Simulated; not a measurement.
# Si2Cs2Mn2, PBEsol with spin-orbit coupling: a self-consistent calculation at fixed positions

Program: an electronic-structure code (development build), plane waves with its own PAW datasets. The cell is a known structure type with other elements put in, then strained and with its atoms displaced. It was generated, and needn't be a real material.

## Input

Lengths are in Å, energies in eV and positions fractional. Keys for the starting density, mixing and convergence are left out.

```yaml
crystal:
  lattice:
    - [4.336282, -0.0029, 0.00339]
    - [-0.0029, 4.333733, 0.00026]
    - [0.00692, 0.00053, 8.8409]
  atoms:
    - { symbol: Si, position: [0.028936, 0.48359, 0.153245] }
    - { symbol: Si, position: [0.541588, 0.983154, 0.874458] }
    - { symbol: Cs, position: [0.996296, 0.53706, 0.678972] }
    - { symbol: Cs, position: [0.52068, 0.932396, 0.332081] }
    - { symbol: Mn, position: [0.91918, 0.040538, 0.006703], spin: 4.5, spin_axis: [1.0, -0.00067, 0.00078] }
    - { symbol: Mn, position: [0.483444, 0.537423, 0.975295], spin: 4.5, spin_axis: [1.0, -0.00067, 0.00078] }
kpoints:
  mp_grid: { grid: [4, 4, 2], shift: [0.0, 0.5, 0.5] }
magnetization:
  noncollinear: true
  spin_orbit: true
scf:
  occupations: { method: fermi_dirac }
hamiltonian:
  pseudopotentials: { kind: paw_fr }
  xc: pbesol
basis:
  ecutwfc: 420
```

## Result

- Free energy: -20158.0456 eV per cell, -3359.6743 eV per atom (its zero depends on the PAW datasets)
- Energy extrapolated to zero smearing: -20157.9861 eV per cell
- Valence electrons: 56
- k-points at the start of the run: 32
- Spin: spinor wavefunctions
- Total spin moment of the cell: about (-3.0, -2.5, 0.3) μB

Electrons near each atom are the smooth valence density's integral over a sphere (radii in Å: Si 1.40, Cs 1.40, Mn 1.40). The spheres may overlap, only waves up to 11 Å⁻¹ are summed, and the values aren't ionic charges. The spin moments are the program's own, under a smooth weight round each atom that overlaps its neighbours', so an atom can show some of a neighbour's spin and they needn't add up to the total.

| Atom | Electrons | Spin moment (x, y, z), μB |
|---|---|---|
| Si 1 | 3.24 | 0.08, 0.07, -0.01 |
| Si 2 | 3.92 | -0.01, -0.01, 0.01 |
| Cs 3 | 6.71 | 0.00, 0.00, 0.00 |
| Cs 4 | 6.71 | 0.00, 0.00, 0.00 |
| Mn 5 | 14.59 | -1.22, -1.03, 2.02 |
| Mn 6 | 14.45 | -1.64, -1.38, -1.73 |

Long-wave Fourier components of the smooth valence density, as its integral over the cell times exp(-iG·r), in electrons:

| h k l | d, Å | Re | Im |
|---|---|---|---|
| 0 0 1 | 8.841 | 25.9 | 1.45 |
| 0 0 2 | 4.420 | 17.4 | 3.38 |
| 1 0 0 | 4.336 | -1.42 | 5.74 |
| 0 1 0 | 4.334 | -0.35 | 3.07 |
| 1 0 1 | 3.896 | -1.13 | 7.20 |
| 0 1 1 | 3.892 | 0.04 | -8.45 |
| 0 1 -1 | 3.891 | 0.45 | 5.26 |
| 1 0 -1 | 3.891 | -1.50 | 1.69 |
| 1 0 2 | 3.098 | -1.74 | -7.43 |
| 0 1 2 | 3.095 | -0.56 | 1.83 |
| 0 1 -2 | 3.094 | 3.12 | -4.55 |
| 1 0 -2 | 3.093 | -1.48 | 15.3 |
| 1 -1 0 | 3.067 | 9.51 | 12.5 |
| 1 1 0 | 3.063 | 12.2 | 1.28 |

This state isn't known to be the ground state.
